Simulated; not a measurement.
# SbC, r2SCAN: a self-consistent calculation at fixed positions

Program: an electronic-structure code (development build), plane waves with its own PAW datasets. The cell is a known structure type with other elements put in, at an estimated volume. It was generated, and needn't be a real material.

## Input

Lengths are in Å, energies in eV and positions fractional. Keys for the starting density, mixing and convergence are left out.

```yaml
crystal:
  lattice:
    - [0.0, 2.753196, 2.753196]
    - [2.753196, 0.0, 2.753196]
    - [2.753196, 2.753196, 0.0]
  atoms:
    - { symbol: Sb, position: [0.0, 0.0, 0.0] }
    - { symbol: C, position: [0.25, 0.25, 0.25] }
kpoints:
  mp_grid: { grid: [6, 6, 6], shift: [0.0, 0.0, 0.0] }
magnetization:
  spin_polarized: false
scf:
  occupations: { method: fermi_dirac }
  lower_state_search: "off"
hamiltonian:
  pseudopotentials: { kind: paw }
  xc: r2scan
basis:
  ecutwfc: 500
```

## Result

- Free energy: -6747.5176 eV per cell, -3373.7588 eV per atom (its zero depends on the PAW datasets)
- Energy extrapolated to zero smearing: -6747.4873 eV per cell
- Valence electrons: 19
- k-points at the start of the run: 16
- Spin: not polarised

Electrons near each atom are the smooth valence density's integral over a sphere (radii in Å: Sb 1.40, C 1.06). The spheres may overlap, only waves up to 11 Å⁻¹ are summed, and the values aren't ionic charges.

| Atom | Electrons |
|---|---|
| Sb 1 | 12.99 |
| C 2 | 3.46 |

Long-wave Fourier components of the smooth valence density, as its integral over the cell times exp(-iG·r), in electrons:

| h k l | d, Å | Re | Im |
|---|---|---|---|
| 1 1 1 | 3.179 | 9.22 | 2.51 |
| 0 1 0 | 3.179 | 9.22 | -2.51 |
| 1 0 0 | 3.179 | 9.22 | -2.51 |
| 0 0 1 | 3.179 | 9.22 | -2.51 |
| 0 1 1 | 2.753 | 6.12 | 0.00 |
| 1 0 1 | 2.753 | 6.12 | 0.00 |
| 1 1 0 | 2.753 | 6.12 | 0.00 |
| 1 2 1 | 1.947 | 6.72 | 0.00 |
| 2 1 1 | 1.947 | 6.72 | 0.00 |
| 0 1 -1 | 1.947 | 6.72 | 0.00 |
| 1 0 -1 | 1.947 | 6.72 | 0.00 |
| 1 1 2 | 1.947 | 6.72 | 0.00 |
| 1 -1 0 | 1.947 | 6.72 | 0.00 |
| 0 2 1 | 1.660 | 4.58 | 0.56 |

This state isn't known to be the ground state.
